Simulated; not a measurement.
# Cl, r2SCAN: a self-consistent calculation at fixed positions

Program: an electronic-structure code (development build), plane waves with its own PAW datasets. The cell is a known structure type with other elements put in, at an estimated volume. It was generated, and needn't be a real material.

## Input

Lengths are in Å, energies in eV and positions fractional. Keys for the starting density, mixing and convergence are left out.

```yaml
crystal:
  lattice:
    - [-1.851374, 1.851374, 1.851374]
    - [1.851374, -1.851374, 1.851374]
    - [1.851374, 1.851374, -1.851374]
  atoms:
    - { symbol: Cl, position: [0.0, 0.0, 0.0] }
kpoints:
  mp_grid: { grid: [7, 7, 7], shift: [0.0, 0.0, 0.0] }
magnetization:
  spin_polarized: false
scf:
  occupations: { method: fermi_dirac }
  lower_state_search: "off"
hamiltonian:
  pseudopotentials: { kind: paw }
  xc: r2scan
basis:
  ecutwfc: 500
```

## Result

- Free energy: -1082.6705 eV per cell, -1082.6705 eV per atom (its zero depends on the PAW datasets)
- Energy extrapolated to zero smearing: -1082.6320 eV per cell
- Valence electrons: 7
- k-points at the start of the run: 20
- Spin: not polarised

Electrons near each atom are the smooth valence density's integral over a sphere (radii in Å: Cl 1.28). The spheres may overlap, only waves up to 11 Å⁻¹ are summed, and the values aren't ionic charges.

| Atom | Electrons |
|---|---|
| Cl 1 | 5.83 |

Long-wave Fourier components of the smooth valence density, as its integral over the cell times exp(-iG·r), in electrons:

| h k l | d, Å | Re | Im |
|---|---|---|---|
| 0 0 1 | 2.618 | 2.69 | 0.00 |
| 0 1 0 | 2.618 | 2.69 | 0.00 |
| 0 1 -1 | 2.618 | 2.69 | 0.00 |
| 1 0 0 | 2.618 | 2.69 | 0.00 |
| 1 0 -1 | 2.618 | 2.69 | 0.00 |
| 1 -1 0 | 2.618 | 2.69 | 0.00 |
| 1 1 -1 | 1.851 | 1.00 | 0.00 |
| 1 -1 1 | 1.851 | 1.00 | 0.00 |
| 1 -1 -1 | 1.851 | 1.00 | 0.00 |
| 0 1 1 | 1.512 | 0.28 | 0.00 |
| 0 1 -2 | 1.512 | 0.28 | 0.00 |
| 0 2 -1 | 1.512 | 0.28 | 0.00 |
| 1 0 1 | 1.512 | 0.28 | 0.00 |
| 1 0 -2 | 1.512 | 0.28 | 0.00 |

This state isn't known to be the ground state.
